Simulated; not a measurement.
# V6Pb2, HSE06: a self-consistent calculation at fixed positions

Program: an electronic-structure code (development build), plane waves with its own PAW datasets. The cell is a known structure type with other elements put in, then strained and with its atoms displaced. It was generated, and needn't be a real material.

## Input

Lengths are in Å, energies in eV and positions fractional. Keys for the starting density, mixing and convergence are left out.

```yaml
crystal:
  lattice:
    - [4.989862, 0.073089, 0.03825]
    - [0.073089, 5.123379, -0.080706]
    - [0.03825, -0.080706, 5.113765]
  atoms:
    - { symbol: V, position: [0.218248, 0.990896, 0.493556] }
    - { symbol: V, position: [0.495877, 0.751567, 0.008731] }
    - { symbol: V, position: [0.753208, 0.987685, 0.521326] }
    - { symbol: V, position: [0.519947, 0.277301, 0.980379] }
    - { symbol: V, position: [0.949899, 0.519532, 0.758921] }
    - { symbol: V, position: [0.011909, 0.501644, 0.245728] }
    - { symbol: Pb, position: [0.01513, 0.014806, 0.000814] }
    - { symbol: Pb, position: [0.50829, 0.495403, 0.478579] }
kpoints:
  mp_grid: { grid: [2, 2, 2], shift: [0, 0, 0] }
magnetization:
  spin_polarized: false
scf:
  occupations: { method: fermi_dirac }
hamiltonian:
  pseudopotentials: { kind: paw }
  xc: hse06
basis:
  ecutwfc: 420
```

## Result

The hybrid ran on the mesh above. Its free energy and density were then corrected to a 4×4×4 mesh, by adding the change that a PBE run showed between the two meshes.

- Free energy: -41283.5017 eV per cell, -5160.4377 eV per atom (its zero depends on the PAW datasets)
- Valence electrons: 106
- k-points at the start of the run: 8
- Spin: not polarised

Electrons near each atom are the smooth valence density's integral over a sphere (radii in Å: V 1.40, Pb 1.40). The spheres may overlap, only waves up to 11 Å⁻¹ are summed, and the values aren't ionic charges.

| Atom | Electrons |
|---|---|
| V 1 | 12.22 |
| V 2 | 12.19 |
| V 3 | 12.24 |
| V 4 | 12.22 |
| V 5 | 12.22 |
| V 6 | 12.19 |
| Pb 7 | 12.47 |
| Pb 8 | 12.46 |

Long-wave Fourier components of the smooth valence density, as the integral over the cell of the density times exp(-iG·r), in electrons:

| h k l | d, Å | Re | Im |
|---|---|---|---|
| 0 1 0 | 5.120 | -1.81 | 1.77 |
| 0 0 1 | 5.111 | 1.03 | 0.23 |
| 1 0 0 | 4.988 | 1.89 | 3.41 |
| 0 1 -1 | 3.676 | -3.81 | -3.56 |
| 1 1 0 | 3.626 | 3.89 | -3.01 |
| 1 0 1 | 3.598 | -7.75 | -0.32 |
| 0 1 1 | 3.561 | -2.88 | 0.31 |
| 1 0 -1 | 3.542 | 2.95 | -0.34 |
| 1 -1 0 | 3.522 | 2.13 | -4.04 |
| 1 1 -1 | 2.973 | 0.76 | -1.17 |
| 1 -1 1 | 2.946 | 1.54 | 0.34 |
| 1 1 1 | 2.942 | -0.46 | -2.67 |
| 1 -1 -1 | 2.856 | -6.31 | 0.56 |
| 0 2 0 | 2.560 | 27.3 | 1.84 |

This state isn't known to be the ground state.
